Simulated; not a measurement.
# Ta4Sn8, PBEsol with spin-orbit coupling: a self-consistent calculation at fixed positions

Program: an electronic-structure code (development build), plane waves with its own PAW datasets. The cell matches entry 1527604 of the Crystallography Open Database, at 1.041 times its volume per atom.

## Input

Lengths are in Å, energies in eV and positions fractional. Keys for the starting density, mixing and convergence are left out.

```yaml
crystal:
  lattice:
    - [0.0, 5.703998, 0.0]
    - [0.0, -2.851999, 9.717979]
    - [4.966674, 2.851999, 0.0]
  atoms:
    - { symbol: Ta, position: [0.126, 0.252, 0.0] }
    - { symbol: Ta, position: [0.874, 0.748, 0.0] }
    - { symbol: Ta, position: [0.124, 0.248, 0.5] }
    - { symbol: Ta, position: [0.376, 0.752, 0.5] }
    - { symbol: Sn, position: [0.833, 0.0, 0.334] }
    - { symbol: Sn, position: [0.167, 0.0, 0.666] }
    - { symbol: Sn, position: [0.417, 0.5, 0.166] }
    - { symbol: Sn, position: [0.083, 0.5, 0.834] }
    - { symbol: Sn, position: [0.417, 0.834, 0.0] }
    - { symbol: Sn, position: [0.583, 0.166, 0.0] }
    - { symbol: Sn, position: [0.833, 0.666, 0.5] }
    - { symbol: Sn, position: [0.667, 0.334, 0.5] }
kpoints:
  mp_grid: { grid: [4, 2, 4], shift: [0.0, 0.0, 0.0] }
magnetization:
  noncollinear: true
  spin_orbit: true
scf:
  occupations: { method: fermi_dirac, width: 0.0532 }
hamiltonian:
  pseudopotentials: { kind: paw_fr }
  xc: pbesol
basis:
  ecutwfc: 420
```

## Result

- Free energy: -86930.2658 eV per cell, -7244.1888 eV per atom (its zero depends on the PAW datasets)
- Energy extrapolated to zero smearing: -86930.2351 eV per cell
- Valence electrons: 164
- k-points at the start of the run: 14
- Spin: spinor wavefunctions, with every site's spin moment under 0.01 μB

Electrons near each atom are the smooth valence density's integral over a sphere (radii in Å: Ta 1.40, Sn 1.40). The spheres may overlap, only waves up to 11 Å⁻¹ are summed, and the values aren't ionic charges.

| Atom | Electrons |
|---|---|
| Ta 1 | 11.20 |
| Ta 2 | 11.20 |
| Ta 3 | 11.20 |
| Ta 4 | 11.20 |
| Sn 5 | 12.30 |
| Sn 6 | 12.30 |
| Sn 7 | 12.30 |
| Sn 8 | 12.30 |
| Sn 9 | 12.29 |
| Sn 10 | 12.29 |
| Sn 11 | 12.29 |
| Sn 12 | 12.29 |

Long-wave Fourier components of the smooth valence density, as its integral over the cell times exp(-iG·r), in electrons:

| h k l | d, Å | Re | Im |
|---|---|---|---|
| 0 2 0 | 4.859 | -16.8 | 0.00 |
| 1 0 0 | 4.794 | 5.58 | -5.58 |
| 1 0 1 | 4.794 | 5.58 | 5.58 |
| 1 -1 0 | 4.794 | 5.58 | 5.58 |
| 1 -1 1 | 4.794 | 5.58 | -5.58 |
| 0 1 1 | 4.423 | -0.46 | 0.00 |
| 0 1 -1 | 4.423 | -0.46 | 0.00 |
| 1 1 0 | 3.932 | -2.58 | -2.58 |
| 1 1 1 | 3.932 | -2.58 | 2.58 |
| 1 -2 0 | 3.932 | -2.59 | 2.59 |
| 1 -2 1 | 3.932 | -2.59 | -2.59 |
| 1 2 0 | 3.056 | 13.4 | -13.4 |
| 1 2 1 | 3.056 | 13.4 | 13.4 |
| 1 -3 0 | 3.056 | 13.3 | 13.3 |

This state isn't known to be the ground state.
